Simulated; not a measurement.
# FeCo, PBE: a self-consistent calculation at fixed positions

Program: an electronic-structure code (development build), plane waves with its own PAW datasets. The cell is a known structure type with other elements put in, at an estimated volume, with no exact symmetry. It was generated, and needn't be a real material.

## Input

Lengths are in Å, energies in eV and positions fractional. Keys for the starting density, mixing and convergence are left out.

```yaml
crystal:
  lattice:
    - [2.45825168, -0.05511676, -0.00819203]
    - [-1.27132211, 2.24539817, 0.00595425]
    - [-0.10103816, -0.02112213, 4.21654015]
  atoms:
    - { symbol: Fe, position: [0.32614274, 0.679164518, 0.249525061], spin: 2.59, spin_axis: [-0.69517, -0.33058, 0.63833] }
    - { symbol: Co, position: [0.67970712, 0.36288223, 0.779524391], spin: 1.94, spin_axis: [-0.27509, -0.09527, -0.95669] }
kpoints:
  mp_grid: { grid: [8, 8, 4], shift: [0.5, 0.5, 0.5] }
magnetization:
  noncollinear: true
  spin_orbit: false
scf:
  occupations: { method: fermi_dirac }
hamiltonian:
  pseudopotentials: { kind: paw }
  xc: pbe
basis:
  ecutwfc: 420
```

## Result

The moments were held by a constraint that the input above leaves out: spin_locking {"lock_directions": true}.

- Free energy: -9606.2373 eV per cell, -4803.1186 eV per atom (its zero depends on the PAW datasets)
- Energy extrapolated to zero smearing: -9606.1796 eV per cell
- Valence electrons: 33
- k-points at the start of the run: 128
- Spin: spinor wavefunctions
- Total spin moment of the cell: about (-1.7, -0.8, 0.1) μB

Electrons near each atom are the smooth valence density's integral over a sphere (radii in Å: Fe 1.40, Co 1.39). The spheres may overlap, only waves up to 11 Å⁻¹ are summed, and the values aren't ionic charges. The spin moments are the program's own, under a smooth weight round each atom that overlaps its neighbours', so an atom can show some of a neighbour's spin and they needn't add up to the total.

| Atom | Electrons | Spin moment (x, y, z), μB |
|---|---|---|
| Fe 1 | 16.01 | -1.34, -0.64, 1.23 |
| Co 2 | 16.98 | -0.35, -0.12, -1.17 |

Long-wave Fourier components of the smooth valence density, as its integral over the cell times exp(-iG·r), in electrons:

| h k l | d, Å | Re | Im |
|---|---|---|---|
| 0 0 1 | 4.216 | 2.71 | 0.85 |
| 0 1 0 | 2.216 | -10.7 | 0.42 |
| 1 -1 0 | 2.187 | -9.64 | -2.12 |
| 1 0 0 | 2.111 | -8.28 | 1.22 |
| 0 0 2 | 2.108 | -18.1 | 3.56 |
| 0 1 -1 | 1.966 | -15.5 | 1.18 |
| 1 -1 -1 | 1.959 | -15.6 | -2.74 |
| 0 1 1 | 1.958 | 13.2 | -3.74 |
| 1 -1 1 | 1.924 | 13.9 | -0.37 |
| 1 0 -1 | 1.908 | 14.4 | 1.67 |
| 1 0 1 | 1.869 | -15.6 | 1.29 |
| 1 -1 -2 | 1.535 | 4.02 | 2.34 |
| 0 1 -2 | 1.531 | 5.00 | 1.30 |
| 0 1 2 | 1.524 | 9.01 | -2.08 |
